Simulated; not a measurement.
# Na2V2F4O4, r2SCAN: a self-consistent calculation at fixed positions

Program: an electronic-structure code (development build), plane waves with its own PAW datasets. The cell is strained, with displaced atoms. It was generated, and needn't be a real material.

## Input

Lengths are in Å, energies in eV and positions fractional. Keys for the starting density, mixing and convergence are left out.

```yaml
crystal:
  lattice:
    - [6.49118316, 0.00566505, -0.05310259]
    - [0.00317823, 3.62134543, -0.02776024]
    - [-2.59595579, -0.05458208, 7.00575306]
  atoms:
    - { symbol: Na, position: [0.62631921, 0.76194196, 0.20091942] }
    - { symbol: Na, position: [0.35037899, 0.23594242, 0.78849405] }
    - { symbol: V, position: [0.14156534, 0.25022308, 0.21213943] }
    - { symbol: V, position: [0.86434281, 0.74905576, 0.79153668] }
    - { symbol: F, position: [0.61071664, 0.73695229, 0.87586219] }
    - { symbol: F, position: [0.38304541, 0.23737733, 0.11069491] }
    - { symbol: F, position: [0.14333524, 0.7484323, 0.76063917] }
    - { symbol: F, position: [0.85481874, 0.23584989, 0.24627994] }
    - { symbol: O, position: [0.90222522, 0.23897578, 0.8556365] }
    - { symbol: O, position: [0.09269141, 0.74454735, 0.13696282] }
    - { symbol: O, position: [0.70672736, 0.75310068, 0.56214778] }
    - { symbol: O, position: [0.27944009, 0.28096283, 0.44061582] }
kpoints:
  mp_grid: { grid: [3, 5, 3], shift: [0.0, 0.5, 0.5] }
magnetization:
  spin_polarized: false
scf:
  occupations: { method: gaussian, width: 0.1361 }
  lower_state_search: "off"
hamiltonian:
  pseudopotentials: { kind: paw }
  xc: r2scan
basis:
  ecutwfc: 500
```

## Result

- Free energy: -14335.8495 eV per cell, -1194.6541 eV per atom (its zero depends on the PAW datasets)
- Energy extrapolated to zero smearing: -14335.8495 eV per cell
- Valence electrons: 96
- k-points at the start of the run: 23
- Spin: not polarised

Electrons near each atom are the smooth valence density's integral over a sphere (radii in Å: Na 1.40, V 1.40, F 0.96, O 0.95). The spheres may overlap, only waves up to 11 Å⁻¹ are summed, and the values aren't ionic charges.

| Atom | Electrons |
|---|---|
| Na 1 | 8.33 |
| Na 2 | 8.35 |
| V 3 | 13.65 |
| V 4 | 13.73 |
| F 5 | 6.73 |
| F 6 | 6.74 |
| F 7 | 6.74 |
| F 8 | 6.72 |
| O 9 | 5.72 |
| O 10 | 5.70 |
| O 11 | 5.62 |
| O 12 | 5.65 |

Long-wave Fourier components of the smooth valence density, as its integral over the cell times exp(-iG·r), in electrons:

| h k l | d, Å | Re | Im |
|---|---|---|---|
| 0 0 1 | 6.984 | 17.4 | 0.78 |
| 1 0 0 | 6.068 | 8.85 | -1.08 |
| 1 0 -1 | 5.689 | 10.6 | -0.70 |
| 1 0 1 | 3.940 | -5.87 | 0.22 |
| 1 0 -2 | 3.636 | -7.16 | -1.49 |
| 0 1 0 | 3.621 | 0.89 | 0.14 |
| 0 0 2 | 3.492 | -33.1 | -0.04 |
| 0 1 -1 | 3.235 | 19.6 | 1.03 |
| 2 0 -1 | 3.234 | 25.3 | 1.31 |
| 0 1 1 | 3.195 | -17.2 | 0.31 |
| 1 -1 0 | 3.115 | 24.8 | 1.85 |
| 1 1 0 | 3.104 | -25.1 | 0.01 |
| 1 1 -1 | 3.067 | 11.9 | -0.43 |
| 1 -1 -1 | 3.042 | -15.2 | -2.52 |

This state isn't known to be the ground state.
